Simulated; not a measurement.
# O8Lu2V2, RPBE: a self-consistent calculation at fixed positions

Program: an electronic-structure code (development build), plane waves with its own PAW datasets. The cell is strained, with displaced atoms. It was generated, and needn't be a real material.

## Input

Lengths are in Å, energies in eV and positions fractional. Keys for the starting density, mixing and convergence are left out.

```yaml
crystal:
  lattice:
    - [-3.63552083, 3.52856748, 3.2055555]
    - [3.53292311, -3.45224714, 3.00293586]
    - [3.50177917, 3.31850549, -3.11912487]
  atoms:
    - { symbol: O, position: [0.52722317, 0.3580559, 0.19969048] }
    - { symbol: O, position: [0.09931722, 0.40273649, 0.3154588] }
    - { symbol: O, position: [0.17057756, 0.35248911, 0.82205942] }
    - { symbol: O, position: [0.1025009, 0.79065899, 0.70698731] }
    - { symbol: O, position: [0.20511848, 0.9058941, 0.31298335] }
    - { symbol: O, position: [0.65446693, 0.4721118, 0.81918562] }
    - { symbol: O, position: [0.5908572, 0.8898415, 0.6799152] }
    - { symbol: O, position: [0.67737869, 0.86344026, 0.1997386] }
    - { symbol: Lu, position: [0.99337921, 0.99382004, 0.99873288] }
    - { symbol: Lu, position: [0.7470052, 0.25720887, 0.49065752] }
    - { symbol: V, position: [0.47931941, 0.48697615, 0.99640809] }
    - { symbol: V, position: [0.24229909, 0.73102433, 0.48959033] }
kpoints:
  mp_grid: { grid: [4, 4, 4], shift: [0.5, 0.5, 0.0] }
magnetization:
  spin_polarized: false
scf:
  occupations: { method: fermi_dirac }
  lower_state_search: "off"
hamiltonian:
  pseudopotentials: { kind: paw }
  xc: rpbe
basis:
  ecutwfc: 420
```

## Result

- Free energy: -39888.9731 eV per cell, -3324.0811 eV per atom (its zero depends on the PAW datasets)
- Energy extrapolated to zero smearing: -39888.9731 eV per cell
- Valence electrons: 124
- k-points at the start of the run: 32
- Spin: not polarised

Electrons near each atom are the smooth valence density's integral over a sphere (radii in Å: O 0.95, Lu 1.40, V 1.40). The spheres may overlap, only waves up to 11 Å⁻¹ are summed, and the values aren't ionic charges.

| Atom | Electrons |
|---|---|
| O 1 | 5.97 |
| O 2 | 5.97 |
| O 3 | 6.09 |
| O 4 | 5.74 |
| O 5 | 5.85 |
| O 6 | 5.78 |
| O 7 | 5.83 |
| O 8 | 5.77 |
| Lu 9 | 22.98 |
| Lu 10 | 22.88 |
| V 11 | 16.66 |
| V 12 | 16.01 |

Long-wave Fourier components of the smooth valence density, as its integral over the cell times exp(-iG·r), in electrons:

| h k l | d, Å | Re | Im |
|---|---|---|---|
| 1 -1 0 | 4.998 | 2.25 | 0.23 |
| 0 0 1 | 4.812 | 0.09 | -1.84 |
| 1 0 -1 | 4.728 | 7.17 | -7.80 |
| 1 0 0 | 4.652 | 7.98 | 6.82 |
| 0 1 0 | 4.579 | 5.46 | -7.07 |
| 0 1 -1 | 4.542 | 10.9 | 8.10 |
| 1 -1 -1 | 3.514 | 60.2 | -0.94 |
| 1 -1 1 | 3.421 | 60.1 | 1.61 |
| 1 1 -1 | 3.102 | -1.01 | 4.15 |
| 2 -1 -1 | 2.874 | 1.55 | 2.00 |
| 2 -1 0 | 2.831 | 3.21 | -3.61 |
| 1 -2 0 | 2.781 | 5.19 | -2.66 |
| 1 0 -2 | 2.777 | 2.88 | 2.23 |
| 1 -2 1 | 2.750 | -1.64 | 3.35 |

This state isn't known to be the ground state.
